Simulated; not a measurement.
# Li2PbSiS4, r2SCAN: a self-consistent calculation at fixed positions

Program: an electronic-structure code (development build), plane waves with its own PAW datasets. The cell is strained, with displaced atoms. It was generated, and needn't be a real material.

## Input

Lengths are in Å, energies in eV and positions fractional. Keys for the starting density, mixing and convergence are left out.

```yaml
crystal:
  lattice:
    - [-3.2294, 3.225314, 3.902044]
    - [3.224182, -3.21467, 3.88879]
    - [3.256068, 3.241338, -3.89315]
  atoms:
    - { symbol: Li, position: [0.753441, 0.25457, 0.489817] }
    - { symbol: Li, position: [0.252453, 0.740152, 0.485199] }
    - { symbol: Pb, position: [0.52066, 0.501179, 0.016675] }
    - { symbol: Si, position: [0.997759, 0.028175, 0.981999] }
    - { symbol: S, position: [0.336036, 0.339905, 0.385824] }
    - { symbol: S, position: [0.655964, 0.016546, 0.977903] }
    - { symbol: S, position: [0.944823, 0.979793, 0.603258] }
    - { symbol: S, position: [0.038299, 0.641203, 0.010431] }
kpoints:
  mp_grid: { grid: [4, 4, 4], shift: [0.0, 0.5, 0.5] }
magnetization:
  spin_polarized: false
scf:
  occupations: { method: fermi_dirac }
  lower_state_search: "off"
hamiltonian:
  pseudopotentials: { kind: paw }
  xc: r2scan
basis:
  ecutwfc: 500
```

## Result

- Free energy: -16601.4708 eV per cell, -2075.1838 eV per atom (its zero depends on the PAW datasets)
- Energy extrapolated to zero smearing: -16601.4708 eV per cell
- Valence electrons: 48
- k-points at the start of the run: 32
- Spin: not polarised

Electrons near each atom are the smooth valence density's integral over a sphere (radii in Å: Li 1.40, Pb 1.40, Si 1.40, S 1.32). The spheres may overlap, only waves up to 11 Å⁻¹ are summed, and the values aren't ionic charges.

| Atom | Electrons |
|---|---|
| Li 1 | 2.82 |
| Li 2 | 2.86 |
| Pb 3 | 11.76 |
| Si 4 | 4.11 |
| S 5 | 5.48 |
| S 6 | 5.54 |
| S 7 | 5.52 |
| S 8 | 5.32 |

Long-wave Fourier components of the smooth valence density, as its integral over the cell times exp(-iG·r), in electrons:

| h k l | d, Å | Re | Im |
|---|---|---|---|
| 1 0 -1 | 4.985 | -3.81 | 0.92 |
| 1 0 0 | 4.982 | -4.34 | 1.72 |
| 0 1 0 | 4.979 | -4.82 | -0.54 |
| 0 1 -1 | 4.969 | -5.82 | -1.34 |
| 0 0 1 | 4.596 | 9.72 | -1.10 |
| 1 -1 0 | 4.559 | 9.97 | 1.08 |
| 1 1 -1 | 3.895 | 0.97 | -0.55 |
| 1 -1 -1 | 3.240 | 4.82 | -0.26 |
| 1 -1 1 | 3.233 | 2.99 | -1.71 |
| 1 1 0 | 2.973 | 10.8 | 7.14 |
| 1 1 -2 | 2.970 | 11.6 | 8.46 |
| 2 0 -1 | 2.966 | 11.7 | -10.0 |
| 0 2 -1 | 2.957 | 11.6 | -7.98 |
| 0 1 1 | 2.723 | -7.14 | 5.94 |

This state isn't known to be the ground state.
